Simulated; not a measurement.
# H2BaGa2, a composed functional: a self-consistent calculation at fixed positions

Program: an electronic-structure code (development build), plane waves with its own PAW datasets. The cell is strained, with displaced atoms. It was generated, and needn't be a real material.

## Input

Lengths are in Å, energies in eV and positions fractional. Keys for the starting density, mixing and convergence are left out.

```yaml
crystal:
  lattice:
    - [2.263011, 3.691942, -0.012038]
    - [-2.217447, 3.665636, 0.04842]
    - [-0.065404, 0.022724, 4.727072]
  atoms:
    - { symbol: H, position: [0.333479, 0.367494, 0.131935] }
    - { symbol: H, position: [0.696569, 0.68773, 0.908855] }
    - { symbol: Ba, position: [0.080135, 0.021553, 0.029287] }
    - { symbol: Ga, position: [0.373674, 0.304633, 0.491471] }
    - { symbol: Ga, position: [0.681006, 0.663391, 0.549149] }
kpoints:
  mp_grid: { grid: [5, 5, 4], shift: [0.0, 0.0, 0.5] }
magnetization:
  spin_polarized: false
scf:
  occupations: { method: fermi_dirac, width: 0.0613 }
  lower_state_search: "off"
hamiltonian:
  pseudopotentials: { kind: paw }
  xc: { exchange: r2scan, correlation: pbesol }
basis:
  ecutwfc: 500
```

## Result

- Free energy: -13600.0521 eV per cell, -2720.0104 eV per atom (its zero depends on the PAW datasets)
- Energy extrapolated to zero smearing: -13600.0502 eV per cell
- Valence electrons: 38
- k-points at the start of the run: 50
- Spin: not polarised

Electrons near each atom are the smooth valence density's integral over a sphere (radii in Å: H 0.66, Ba 1.40, Ga 1.40). The spheres may overlap, only waves up to 11 Å⁻¹ are summed, and the values aren't ionic charges.

| Atom | Electrons |
|---|---|
| H 1 | 0.72 |
| H 2 | 0.70 |
| Ba 3 | 7.46 |
| Ga 4 | 12.32 |
| Ga 5 | 12.31 |

Long-wave Fourier components of the smooth valence density, as its integral over the cell times exp(-iG·r), in electrons:

| h k l | d, Å | Re | Im |
|---|---|---|---|
| 0 0 1 | 4.726 | -14.2 | 1.46 |
| 1 0 0 | 3.847 | -7.85 | -0.36 |
| 0 1 0 | 3.805 | -4.77 | -1.40 |
| 1 1 0 | 3.679 | -7.12 | -1.86 |
| 1 0 -1 | 3.010 | 16.6 | -1.63 |
| 0 1 1 | 3.006 | 6.62 | -0.79 |
| 1 0 1 | 2.957 | 8.39 | -4.00 |
| 0 1 -1 | 2.923 | 13.7 | 2.57 |
| 1 1 1 | 2.917 | 13.8 | -4.68 |
| 1 1 -1 | 2.889 | 7.43 | -0.87 |
| 0 0 2 | 2.363 | 16.3 | -4.48 |
| 1 -1 0 | 2.240 | 16.8 | -4.45 |
| 2 1 0 | 2.162 | 15.7 | -5.10 |
| 1 2 0 | 2.140 | 16.3 | -0.95 |

This state isn't known to be the ground state.
